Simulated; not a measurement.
# Co4Ta2Ga, PBE: a self-consistent calculation at fixed positions

Program: an electronic-structure code (development build), plane waves with its own PAW datasets. The cell is a crystal's, with a point defect. It was generated, and needn't be a real material.

## Input

Lengths are in Å, energies in eV and positions fractional. Keys for the starting density, mixing and convergence are left out.

```yaml
crystal:
  lattice:
    - [-2.74416, 0.057436, 3.075167]
    - [3.051302, -0.008063, 3.382309]
    - [-0.065499, 5.99815, 0.049373]
  atoms:
    - { symbol: Co, position: [0.95026, 0.507668, 0.255077] }
    - { symbol: Co, position: [0.475443, 0.031237, 0.748636] }
    - { symbol: Co, position: [0.95067, 0.462416, 0.735447] }
    - { symbol: Co, position: [0.489987, 0.978878, 0.247819] }
    - { symbol: Ta, position: [0.976604, 0.01607, 0.511072] }
    - { symbol: Ta, position: [0.502338, 0.533273, 0.988843] }
    - { symbol: Ga, position: [0.493151, 0.50204, 0.497273] }
kpoints:
  mp_grid: { grid: [5, 4, 3], shift: [0.5, 0.5, 0.0] }
magnetization:
  spin_polarized: false
scf:
  occupations: { method: fermi_dirac }
  lower_state_search: "off"
hamiltonian:
  pseudopotentials: { kind: paw }
  xc: pbe
basis:
  ecutwfc: 420
```

## Result

- Free energy: -44150.5698 eV per cell, -6307.2243 eV per atom (its zero depends on the PAW datasets)
- Energy extrapolated to zero smearing: -44150.4680 eV per cell
- Valence electrons: 107
- k-points at the start of the run: 30
- Spin: not polarised

Electrons near each atom are the smooth valence density's integral over a sphere (radii in Å: Co 1.39, Ta 1.40, Ga 1.40). The spheres may overlap, only waves up to 11 Å⁻¹ are summed, and the values aren't ionic charges.

| Atom | Electrons |
|---|---|
| Co 1 | 16.75 |
| Co 2 | 16.72 |
| Co 3 | 16.93 |
| Co 4 | 16.61 |
| Ta 5 | 11.24 |
| Ta 6 | 11.16 |
| Ga 7 | 12.35 |

Long-wave Fourier components of the smooth valence density, as its integral over the cell times exp(-iG·r), in electrons:

| h k l | d, Å | Re | Im |
|---|---|---|---|
| 0 0 1 | 5.996 | -13.4 | 1.24 |
| 0 1 0 | 4.529 | -10.6 | -2.55 |
| 1 0 0 | 4.096 | -11.6 | 6.73 |
| 0 1 -1 | 3.624 | -12.2 | 2.20 |
| 0 1 1 | 3.603 | 4.57 | 3.08 |
| 1 0 1 | 3.427 | -5.55 | -0.80 |
| 1 0 -1 | 3.339 | -7.59 | -1.27 |
| 1 1 0 | 3.216 | -26.2 | -13.3 |
| 0 0 2 | 2.998 | -28.2 | -1.76 |
| 1 -1 0 | 2.887 | -26.7 | -5.45 |
| 1 1 1 | 2.855 | -7.33 | 0.62 |
| 1 1 -1 | 2.813 | -7.85 | -3.07 |
| 1 -1 1 | 2.625 | -5.38 | 0.07 |
| 1 -1 -1 | 2.577 | -8.13 | -1.05 |

This state isn't known to be the ground state.
